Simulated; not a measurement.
# P2, a composed functional: a self-consistent calculation at fixed positions

Program: an electronic-structure code (development build), plane waves with its own PAW datasets. The system is an isolated atom, molecule or cluster in a periodic box.

## Input

Lengths are in Å, energies in eV and positions fractional. Keys for the starting density, mixing and convergence are left out.

```yaml
crystal:
  lattice:
    - [12.066827, 0.0, 0.0]
    - [0.0, 12.343763, 0.0]
    - [0.0, 0.0, 11.042462]
  atoms:
    - { symbol: P, position: [0.217268, 0.613128, 0.258564] }
    - { symbol: P, position: [0.312762, 0.582093, 0.070549] }
kpoints:
  mp_grid: { grid: [1, 1, 1], shift: [0.0, 0.0, 0.0] }
magnetization:
  spin_polarized: false
scf:
  occupations: { method: fermi_dirac }
  lower_state_search: "off"
hamiltonian:
  pseudopotentials: { kind: paw }
  xc:
    exchange: { pbe: { weight: 1.0, kappa: 0.606, mu: 0.191 } }
    correlation: pbe
basis:
  ecutwfc: 420
```

## Result

- Free energy: -1493.7149 eV per cell, -746.8574 eV per atom (its zero depends on the PAW datasets)
- Energy extrapolated to zero smearing: -1493.7144 eV per cell
- Valence electrons: 10
- k-points at the start of the run: 1
- Spin: not polarised

Electrons near each atom are the smooth valence density's integral over a sphere (radii in Å: P 1.39). The spheres may overlap, only waves up to 11 Å⁻¹ are summed, and the values aren't ionic charges.

| Atom | Electrons |
|---|---|
| P 1 | 3.87 |
| P 2 | 3.87 |

Long-wave Fourier components of the smooth valence density, as its integral over the cell times exp(-iG·r), in electrons:

| h k l | d, Å | Re | Im |
|---|---|---|---|
| 0 1 0 | 12.344 | -7.61 | 5.35 |
| 1 0 0 | 12.067 | -0.84 | -8.87 |
| 0 0 1 | 11.043 | 3.94 | -6.62 |
| 1 1 0 | 8.629 | 5.55 | 6.49 |
| 1 -1 0 | 8.629 | -4.00 | 7.00 |
| 0 1 1 | 8.230 | 0.51 | 6.70 |
| 0 1 -1 | 8.230 | -6.95 | -3.11 |
| 1 0 1 | 8.146 | -7.43 | -3.52 |
| 1 0 -1 | 8.146 | 4.46 | -3.26 |
| 1 1 1 | 6.799 | 7.34 | -1.26 |
| 1 1 -1 | 6.799 | -1.83 | 5.42 |
| 1 -1 1 | 6.799 | 3.88 | 6.85 |
| 1 -1 -1 | 6.799 | -4.56 | 0.08 |
| 0 2 0 | 6.172 | 2.54 | -7.08 |

This state isn't known to be the ground state.
